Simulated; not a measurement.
# Ba2, r2SCAN: a self-consistent calculation at fixed positions

Program: an electronic-structure code (development build), plane waves with its own PAW datasets. The cell is a crystal's, with a point defect. It was generated, and needn't be a real material.

## Input

Lengths are in Å, energies in eV and positions fractional. Keys for the starting density, mixing and convergence are left out.

```yaml
crystal:
  lattice:
    - [-0.012502, 4.236084, 0.008278]
    - [4.287282, -0.012502, 0.011407]
    - [2.116761, 2.096821, -7.704464]
  atoms:
    - { symbol: Ba, position: [0.435858, 0.456758, 0.218185] }
    - { symbol: Ba, position: [0.688014, 0.710244, 0.698461] }
kpoints:
  mp_grid: { grid: [5, 4, 3], shift: [0.0, 0.0, 0.0] }
magnetization:
  spin_polarized: false
scf:
  occupations: { method: fermi_dirac }
  lower_state_search: "off"
hamiltonian:
  pseudopotentials: { kind: paw }
  xc: r2scan
basis:
  ecutwfc: 500
```

## Result

- Free energy: -11928.5972 eV per cell, -5964.2986 eV per atom (its zero depends on the PAW datasets)
- Energy extrapolated to zero smearing: -11928.5423 eV per cell
- Valence electrons: 20
- k-points at the start of the run: 31
- Spin: not polarised

Electrons near each atom are the smooth valence density's integral over a sphere (radii in Å: Ba 1.40). The spheres may overlap, only waves up to 11 Å⁻¹ are summed, and the values aren't ionic charges.

| Atom | Electrons |
|---|---|
| Ba 1 | 7.31 |
| Ba 2 | 7.31 |

Long-wave Fourier components of the smooth valence density, as its integral over the cell times exp(-iG·r), in electrons:

| h k l | d, Å | Re | Im |
|---|---|---|---|
| 0 0 1 | 7.714 | -0.98 | -0.26 |
| 0 1 0 | 4.136 | -6.26 | 3.62 |
| 0 1 1 | 4.125 | -6.67 | 1.79 |
| 1 0 0 | 4.089 | -6.61 | 2.71 |
| 1 0 1 | 4.081 | -6.71 | 0.86 |
| 0 0 2 | 3.857 | -8.18 | -4.72 |
| 0 1 -1 | 3.302 | 4.25 | -4.26 |
| 0 1 2 | 3.284 | 6.17 | -0.01 |
| 1 0 -1 | 3.276 | 4.72 | -3.60 |
| 1 0 2 | 3.263 | 6.09 | 0.82 |
| 1 -1 0 | 3.022 | 6.96 | 0.95 |
| 1 1 1 | 3.004 | 5.53 | -4.22 |
| 1 -1 1 | 2.815 | -0.34 | -0.14 |
| 1 -1 -1 | 2.813 | -0.32 | 0.04 |

This state isn't known to be the ground state.
